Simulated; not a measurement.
# Sr4N2Br2, r2SCAN: a self-consistent calculation at fixed positions

Program: an electronic-structure code (development build), plane waves with its own PAW datasets. The cell is strained, with displaced atoms. It was generated, and needn't be a real material. It carries a charge of +1 e.

## Input

Lengths are in Å, energies in eV and positions fractional. Keys for the starting density, mixing and convergence are left out.

```yaml
crystal:
  lattice:
    - [5.851103, 3.295354, -0.035435]
    - [-1.998615, 3.378922, -0.006635]
    - [-0.002532, -2.268256, 7.251277]
  atoms:
    - { symbol: Sr, position: [0.110234, 0.390957, 0.706123] }
    - { symbol: Sr, position: [0.647522, 0.840935, 0.648204] }
    - { symbol: Sr, position: [0.400021, 0.238007, 0.343518] }
    - { symbol: Sr, position: [0.883838, 0.703038, 0.332588] }
    - { symbol: "N", position: [0.24495, 0.701891, 0.495956] }
    - { symbol: "N", position: [0.729118, 0.174346, 0.501116] }
    - { symbol: Br, position: [0.028574, 0.029837, 0.035594] }
    - { symbol: Br, position: [0.542915, 0.507496, 0.036653] }
kpoints:
  mp_grid: { grid: [3, 5, 3], shift: [0.5, 0.0, 0.5] }
magnetization:
  spin_polarized: false
scf:
  occupations: { method: fermi_dirac }
  lower_state_search: "off"
hamiltonian:
  pseudopotentials: { kind: paw }
  xc: r2scan
total_charge: 1
basis:
  ecutwfc: 500
```

## Result

- Free energy: -20592.7231 eV per cell, -2574.0904 eV per atom (its zero depends on the PAW datasets)
- Energy extrapolated to zero smearing: -20592.6147 eV per cell
- Valence electrons: 63
- k-points at the start of the run: 23
- Spin: not polarised

Electrons near each atom are the smooth valence density's integral over a sphere (radii in Å: Sr 1.40, N 1.02, Br 1.40). The spheres may overlap, only waves up to 11 Å⁻¹ are summed, and the values aren't ionic charges.

| Atom | Electrons |
|---|---|
| Sr 1 | 8.02 |
| Sr 2 | 8.36 |
| Sr 3 | 8.22 |
| Sr 4 | 8.17 |
| N 5 | 4.66 |
| N 6 | 4.87 |
| Br 7 | 6.13 |
| Br 8 | 6.12 |

Long-wave Fourier components of the smooth valence density, as the integral over the cell of the density times exp(-iG·r), in electrons:

| h k l | d, Å | Re | Im |
|---|---|---|---|
| 0 0 1 | 7.242 | -14.0 | -2.41 |
| 1 0 0 | 6.624 | 0.39 | 2.46 |
| 1 0 -1 | 5.340 | 1.86 | -3.88 |
| 1 0 1 | 4.534 | 2.40 | 0.25 |
| 0 1 -1 | 3.792 | -0.39 | -1.65 |
| 0 1 0 | 3.785 | -2.02 | 0.69 |
| 0 0 2 | 3.621 | 3.93 | -1.61 |
| 1 0 -2 | 3.420 | -5.79 | 0.93 |
| 1 -1 0 | 3.380 | 5.31 | 2.49 |
| 1 1 -1 | 3.322 | 2.53 | -5.15 |
| 2 0 0 | 3.312 | 0.21 | -4.25 |
| 1 -1 1 | 3.260 | -6.18 | -7.55 |
| 2 0 -1 | 3.217 | -3.82 | 0.84 |
| 1 1 0 | 3.200 | -4.83 | 7.28 |

This state isn't known to be the ground state.
